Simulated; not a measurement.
# CoN3Ca2, PBE0: a self-consistent calculation at fixed positions

Program: an electronic-structure code (development build), plane waves with its own PAW datasets. The cell is a known structure type with other elements put in, then strained and with its atoms displaced. It was generated, and needn't be a real material.

## Input

Lengths are in Å, energies in eV and positions fractional. Keys for the starting density, mixing and convergence are left out.

```yaml
crystal:
  lattice:
    - [2.423236, 2.292308, -0.005101]
    - [2.398097, -2.265649, -0.001108]
    - [1.545167, 0.017871, -10.77608]
  atoms:
    - { symbol: Co, position: [0.740944, 0.723434, 0.486845], spin: 3.0 }
    - { symbol: "N", position: [0.166298, 0.199362, 0.500891], spin: 0.0 }
    - { symbol: "N", position: [0.852357, 0.801715, 0.330021], spin: 0.0 }
    - { symbol: Ca, position: [0.336, 0.298401, 0.288237], spin: 0.0 }
    - { symbol: Ca, position: [0.199379, 0.196887, 0.733099], spin: 0.0 }
    - { symbol: "N", position: [0.69682, 0.727691, 0.656083], spin: 0.0 }
kpoints:
  mp_grid: { grid: [5, 6, 2], shift: [0, 0, 0] }
magnetization:
  spin_polarized: true
scf:
  occupations: { method: fermi_dirac }
hamiltonian:
  pseudopotentials: { kind: paw }
  xc: pbe0
basis:
  ecutwfc: 420
```

## Result

- Free energy: -9909.8896 eV per cell, -1651.6483 eV per atom (its zero depends on the PAW datasets)
- Energy extrapolated to zero smearing: -9909.8854 eV per cell
- Valence electrons: 52
- k-points at the start of the run: 32
- Spin: collinear
- Total spin moment of the cell: about 2.0 μB

Electrons near each atom are the smooth valence density's integral over a sphere (radii in Å: Co 1.39, N 1.02, Ca 1.40). The spheres may overlap, only waves up to 11 Å⁻¹ are summed, and the values aren't ionic charges. The spin moments are the program's own, from other spheres that don't overlap.

| Atom | Electrons | Spin moment, μB |
|---|---|---|
| Co 1 | 17.27 | 2.24 |
| N 2 | 4.54 | -0.84 |
| N 3 | 4.99 | 0.20 |
| Ca 4 | 8.76 | 0.03 |
| Ca 5 | 8.55 | 0.02 |
| N 6 | 4.78 | -0.18 |

Long-wave Fourier components of the smooth valence density, as its integral over the cell times exp(-iG·r), in electrons:

| h k l | d, Å | Re | Im |
|---|---|---|---|
| 0 0 1 | 10.774 | -29.8 | -1.34 |
| 0 0 2 | 5.387 | 0.18 | 4.02 |
| 0 0 3 | 3.591 | -2.18 | -3.49 |
| 1 0 0 | 3.313 | 0.94 | 5.38 |
| 0 1 0 | 3.278 | -0.14 | 5.10 |
| 1 0 1 | 3.261 | 0.46 | -9.23 |
| 0 1 1 | 3.225 | 2.09 | -8.51 |
| 1 0 -1 | 3.081 | -2.29 | -12.7 |
| 0 1 -1 | 3.055 | -0.22 | -12.9 |
| 1 0 2 | 2.958 | 0.85 | 16.7 |
| 0 1 2 | 2.930 | -2.00 | 15.3 |
| 1 0 -2 | 2.704 | 1.38 | 14.2 |
| 0 0 4 | 2.693 | 18.2 | 0.97 |
| 0 1 -2 | 2.687 | -1.28 | 14.9 |

This state isn't known to be the ground state. A hybrid can settle in a wrong state on a partly filled d or f shell, so these values are doubtful.
